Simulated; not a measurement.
# Bi2Li2F8, r2SCAN: a self-consistent calculation at fixed positions

Program: an electronic-structure code (development build), plane waves with its own PAW datasets. The cell matches entry 1540929 of the Crystallography Open Database, at 1.016 times its volume per atom.

## Input

Lengths are in Å, energies in eV and positions fractional. Keys for the starting density, mixing and convergence are left out.

```yaml
crystal:
  lattice:
    - [0.0, 5.32876, 0.0]
    - [5.32876, 0.0, 0.0]
    - [2.66438, 2.66438, -5.689137]
  atoms:
    - { symbol: Bi, position: [0.0, 0.0, 0.0] }
    - { symbol: Bi, position: [0.75, 0.25, 0.5] }
    - { symbol: Li, position: [0.5, 0.5, 0.0] }
    - { symbol: Li, position: [0.25, 0.75, 0.5] }
    - { symbol: F, position: [0.323, 0.397, 0.658] }
    - { symbol: F, position: [0.147, 0.269, 0.158] }
    - { symbol: F, position: [0.019, 0.945, 0.658] }
    - { symbol: F, position: [0.695, 0.573, 0.158] }
    - { symbol: F, position: [0.427, 0.853, 0.842] }
    - { symbol: F, position: [0.603, 0.981, 0.342] }
    - { symbol: F, position: [0.731, 0.305, 0.842] }
    - { symbol: F, position: [0.055, 0.677, 0.342] }
kpoints:
  mp_grid: { grid: [4, 4, 3], shift: [0.0, 0.0, 0.5] }
magnetization:
  spin_polarized: false
scf:
  occupations: { method: fermi_dirac }
  lower_state_search: "off"
hamiltonian:
  pseudopotentials: { kind: paw }
  xc: r2scan
total_charge: 2
basis:
  ecutwfc: 500
```

## Result

- Free energy: -31726.4857 eV per cell, -2643.8738 eV per atom (its zero depends on the PAW datasets)
- Energy extrapolated to zero smearing: -31726.4074 eV per cell
- Valence electrons: 90
- k-points at the start of the run: 26
- Spin: not polarised

Electrons near each atom are the smooth valence density's integral over a sphere (radii in Å: Bi 1.40, Li 1.40, F 0.96). The spheres may overlap, only waves up to 11 Å⁻¹ are summed, and the values aren't ionic charges.

| Atom | Electrons |
|---|---|
| Bi 1 | 12.14 |
| Bi 2 | 12.14 |
| Li 3 | 3.63 |
| Li 4 | 3.63 |
| F 5 | 6.62 |
| F 6 | 6.62 |
| F 7 | 6.62 |
| F 8 | 6.62 |
| F 9 | 6.62 |
| F 10 | 6.62 |
| F 11 | 6.62 |
| F 12 | 6.62 |

Long-wave Fourier components of the smooth valence density, as its integral over the cell times exp(-iG·r), in electrons:

| h k l | d, Å | Re | Im |
|---|---|---|---|
| 0 1 0 | 4.826 | 8.19 | -8.19 |
| 0 1 1 | 4.826 | 8.19 | 8.19 |
| 1 0 0 | 4.826 | 8.19 | 8.19 |
| 1 0 1 | 4.826 | 8.19 | -8.19 |
| 1 1 0 | 3.142 | 17.7 | 0.00 |
| 1 1 2 | 3.142 | 17.7 | 0.00 |
| 1 -1 1 | 3.142 | 17.7 | 0.00 |
| 1 -1 -1 | 3.142 | 17.7 | 0.00 |
| 0 1 2 | 3.090 | -2.40 | 2.40 |
| 0 1 -1 | 3.090 | -2.40 | -2.40 |
| 1 0 2 | 3.090 | -2.40 | -2.40 |
| 1 0 -1 | 3.090 | -2.40 | 2.40 |
| 0 0 2 | 2.845 | 1.10 | 0.00 |
| 0 2 1 | 2.664 | -9.00 | 0.00 |

This state isn't known to be the ground state.
